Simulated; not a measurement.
# Y4O8Cu4, PBE: a self-consistent calculation at fixed positions

Program: an electronic-structure code (development build), plane waves with its own PAW datasets. The cell matches entry 1531596 of the Crystallography Open Database, at 0.968 times its volume per atom.

## Input

Lengths are in Å, energies in eV and positions fractional. Keys for the starting density, mixing and convergence are left out.

```yaml
crystal:
  lattice:
    - [3.50007823, 0.0, 0.0]
    - [-3.50007823, 6.06230523, 0.0]
    - [0.0, 0.0, 11.27854639]
  atoms:
    - { symbol: "Y", position: [0.0, 0.0, 0.0] }
    - { symbol: "Y", position: [0.0, 0.5, 0.0] }
    - { symbol: "Y", position: [0.0, 0.0, 0.5] }
    - { symbol: "Y", position: [0.0, 0.5, 0.5] }
    - { symbol: O, position: [0.3333, 0.33335, 0.0905] }
    - { symbol: O, position: [0.3333, 0.83335, 0.0905] }
    - { symbol: O, position: [0.6666, 0.16665, 0.5905] }
    - { symbol: O, position: [0.6666, 0.66665, 0.5905] }
    - { symbol: O, position: [0.3333, 0.33335, 0.4095] }
    - { symbol: O, position: [0.3333, 0.83335, 0.4095] }
    - { symbol: O, position: [0.6667, 0.1667, 0.9095] }
    - { symbol: O, position: [0.6667, 0.6667, 0.9095] }
    - { symbol: Cu, position: [0.3333, 0.33335, 0.25] }
    - { symbol: Cu, position: [0.3333, 0.83335, 0.25] }
    - { symbol: Cu, position: [0.6666, 0.16665, 0.75] }
    - { symbol: Cu, position: [0.6666, 0.66665, 0.75] }
kpoints:
  mp_grid: { grid: [6, 3, 2], shift: [0.0, 0.5, 0.0] }
magnetization:
  spin_polarized: true
scf:
  occupations: { method: fermi_dirac, width: 0.0222 }
hamiltonian:
  pseudopotentials: { kind: paw }
  xc: pbe
basis:
  ecutwfc: 420
```

## Result

- Free energy: -46453.1119 eV per cell, -2903.3195 eV per atom (its zero depends on the PAW datasets)
- Energy extrapolated to zero smearing: -46453.1119 eV per cell
- Valence electrons: 168
- k-points at the start of the run: 20
- Spin: collinear, with every site's spin moment under 0.01 μB

Electrons near each atom are the smooth valence density's integral over a sphere (radii in Å: Y 1.40, O 0.95, Cu 1.40). The spheres may overlap, only waves up to 11 Å⁻¹ are summed, and the values aren't ionic charges.

| Atom | Electrons |
|---|---|
| Y 1 | 9.11 |
| Y 2 | 9.11 |
| Y 3 | 9.11 |
| Y 4 | 9.11 |
| O 5 | 5.78 |
| O 6 | 5.78 |
| O 7 | 5.78 |
| O 8 | 5.78 |
| O 9 | 5.78 |
| O 10 | 5.78 |
| O 11 | 5.78 |
| O 12 | 5.78 |
| Cu 13 | 19.14 |
| Cu 14 | 19.14 |
| Cu 15 | 19.14 |
| Cu 16 | 19.14 |

Long-wave Fourier components of the smooth valence density, as its integral over the cell times exp(-iG·r), in electrons:

| h k l | d, Å | Re | Im |
|---|---|---|---|
| 0 0 2 | 5.639 | -16.8 | 0.00 |
| 1 0 0 | 3.031 | -26.2 | -0.01 |
| 1 -2 0 | 3.031 | -26.2 | -0.01 |
| 0 2 0 | 3.031 | -26.2 | 0.00 |
| 1 0 1 | 2.927 | -66.3 | -0.02 |
| 1 0 -1 | 2.927 | 66.3 | 0.02 |
| 1 -2 1 | 2.927 | 66.3 | 0.02 |
| 1 -2 -1 | 2.927 | -66.3 | -0.02 |
| 0 2 1 | 2.927 | 66.3 | 0.00 |
| 0 2 -1 | 2.927 | -66.3 | 0.01 |
| 0 0 4 | 2.820 | 54.3 | 0.00 |
| 1 0 2 | 2.670 | 38.8 | 0.01 |
| 1 0 -2 | 2.670 | 38.8 | 0.00 |
| 1 -2 2 | 2.670 | 38.8 | 0.01 |

This state isn't known to be the ground state.
